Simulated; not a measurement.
# Na4Te2C4, r2SCAN with spin-orbit coupling: a self-consistent calculation at fixed positions

Program: an electronic-structure code (development build), plane waves with its own PAW datasets. The cell is strained, with displaced atoms. It was generated, and needn't be a real material.

## Input

Lengths are in Å, energies in eV and positions fractional. Keys for the starting density, mixing and convergence are left out.

```yaml
crystal:
  lattice:
    - [-5.789717, 0.054987, 5.848664]
    - [2.876727, -2.896354, 2.878717]
    - [2.857423, 2.912734, 2.914393]
  atoms:
    - { symbol: Na, position: [0.126644, 0.633298, 0.621887] }
    - { symbol: Na, position: [0.625248, 0.100507, 0.132586] }
    - { symbol: Na, position: [0.370228, 0.889049, 0.893324] }
    - { symbol: Na, position: [0.8878, 0.390343, 0.368685] }
    - { symbol: Te, position: [0.250446, 0.241016, 0.248576] }
    - { symbol: Te, position: [0.76053, 0.745797, 0.726691] }
    - { symbol: C, position: [0.43792, 0.46605, 0.437686] }
    - { symbol: C, position: [0.95303, 0.925817, 0.961833] }
    - { symbol: C, position: [0.055708, 0.062297, 0.044438] }
    - { symbol: C, position: [0.549214, 0.540437, 0.538025] }
kpoints:
  mp_grid: { grid: [3, 4, 4], shift: [0.5, 0.0, 0.5] }
magnetization:
  noncollinear: true
  spin_orbit: true
scf:
  occupations: { method: fermi_dirac }
hamiltonian:
  pseudopotentials: { kind: paw_fr }
  xc: r2scan
basis:
  ecutwfc: 500
```

## Result

- Free energy: -20924.9755 eV per cell, -2092.4976 eV per atom (its zero depends on the PAW datasets)
- Energy extrapolated to zero smearing: -20924.9755 eV per cell
- Valence electrons: 84
- k-points at the start of the run: 24
- Spin: spinor wavefunctions, with every site's spin moment under 0.01 μB

Electrons near each atom are the smooth valence density's integral over a sphere (radii in Å: Na 1.40, Te 1.40, C 1.06). The spheres may overlap, only waves up to 11 Å⁻¹ are summed, and the values aren't ionic charges.

| Atom | Electrons |
|---|---|
| Na 1 | 8.22 |
| Na 2 | 8.19 |
| Na 3 | 8.21 |
| Na 4 | 8.22 |
| Te 5 | 14.23 |
| Te 6 | 14.16 |
| C 7 | 4.47 |
| C 8 | 4.24 |
| C 9 | 4.28 |
| C 10 | 4.42 |

Long-wave Fourier components of the smooth valence density, as its integral over the cell times exp(-iG·r), in electrons:

| h k l | d, Å | Re | Im |
|---|---|---|---|
| 1 0 0 | 8.229 | 1.60 | -1.25 |
| 0 0 1 | 4.739 | -1.20 | -1.98 |
| 0 1 0 | 4.722 | 0.89 | 1.59 |
| 1 0 1 | 4.137 | -14.3 | -0.67 |
| 2 0 0 | 4.114 | -13.4 | 1.62 |
| 1 -1 0 | 4.104 | 6.32 | -1.95 |
| 1 1 0 | 4.087 | -16.3 | 0.01 |
| 1 0 -1 | 4.077 | 6.12 | -3.18 |
| 0 1 1 | 4.075 | -10.9 | -2.52 |
| 1 1 1 | 3.667 | -1.02 | 0.26 |
| 1 -1 -1 | 3.637 | -3.91 | -0.61 |
| 2 0 1 | 3.133 | -0.04 | -0.71 |
| 2 -1 0 | 3.110 | -0.71 | -0.88 |
| 2 1 0 | 3.094 | -2.24 | -2.12 |

This state isn't known to be the ground state.
